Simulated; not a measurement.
# Rb2N2O6, a composed functional: a self-consistent calculation at fixed positions

Program: an electronic-structure code (development build), plane waves with its own PAW datasets. The cell is a known structure type with other elements put in, then strained and with its atoms displaced. It was generated, and needn't be a real material.

## Input

Lengths are in Å, energies in eV and positions fractional. Keys for the starting density, mixing and convergence are left out.

```yaml
crystal:
  lattice:
    - [5.760246, 0.022439, -0.048401]
    - [0.019771, 5.160711, -0.027188]
    - [-0.041278, -0.026316, 4.98779]
  atoms:
    - { symbol: Rb, position: [0.991012, 0.510013, 0.598416] }
    - { symbol: Rb, position: [0.517465, 0.99704, 0.405307] }
    - { symbol: "N", position: [0.992899, 0.002012, 0.013253] }
    - { symbol: "N", position: [0.518444, 0.503357, 0.019117] }
    - { symbol: O, position: [0.177395, 0.99474, 0.891929] }
    - { symbol: O, position: [0.805624, 0.001047, 0.86095] }
    - { symbol: O, position: [0.675848, 0.521116, 0.158193] }
    - { symbol: O, position: [0.321769, 0.52172, 0.132838] }
    - { symbol: O, position: [0.991871, 0.990024, 0.282366] }
    - { symbol: O, position: [0.492796, 0.494281, 0.756917] }
kpoints:
  mp_grid: { grid: [3, 4, 4], shift: [0.0, 0.5, 0.0] }
magnetization:
  spin_polarized: false
scf:
  occupations: { method: fermi_dirac }
  lower_state_search: "off"
hamiltonian:
  pseudopotentials: { kind: paw }
  xc: { exchange: r2scan, correlation: pbe }
basis:
  ecutwfc: 500
```

## Result

- Free energy: -10730.0098 eV per cell, -1073.0010 eV per atom (its zero depends on the PAW datasets)
- Energy extrapolated to zero smearing: -10730.0098 eV per cell
- Valence electrons: 64
- k-points at the start of the run: 24
- Spin: not polarised

Electrons near each atom are the smooth valence density's integral over a sphere (radii in Å: Rb 1.40, N 1.02, O 0.95). The spheres may overlap, only waves up to 11 Å⁻¹ are summed, and the values aren't ionic charges.

| Atom | Electrons |
|---|---|
| Rb 1 | 7.48 |
| Rb 2 | 7.48 |
| N 3 | 6.34 |
| N 4 | 6.96 |
| O 5 | 6.03 |
| O 6 | 5.90 |
| O 7 | 6.30 |
| O 8 | 5.99 |
| O 9 | 5.83 |
| O 10 | 5.90 |

Long-wave Fourier components of the smooth valence density, as the integral over the cell of the density times exp(-iG·r), in electrons:

| h k l | d, Å | Re | Im |
|---|---|---|---|
| 1 0 0 | 5.760 | -0.53 | 1.98 |
| 0 1 0 | 5.160 | 0.07 | 2.34 |
| 0 0 1 | 4.987 | 10.6 | -1.56 |
| 1 1 0 | 3.858 | 14.7 | 0.95 |
| 1 -1 0 | 3.829 | 14.4 | 0.78 |
| 1 0 -1 | 3.801 | -1.26 | -3.85 |
| 1 0 1 | 3.740 | -0.78 | 1.06 |
| 0 1 -1 | 3.605 | -1.57 | 1.48 |
| 0 1 1 | 3.567 | 1.11 | -0.39 |
| 1 1 -1 | 3.080 | 18.5 | 0.24 |
| 1 -1 -1 | 3.042 | 16.7 | 1.67 |
| 1 -1 1 | 3.032 | 16.5 | -1.11 |
| 1 1 1 | 3.024 | 15.7 | -1.95 |
| 2 0 0 | 2.880 | 10.4 | -0.63 |

This state isn't known to be the ground state.
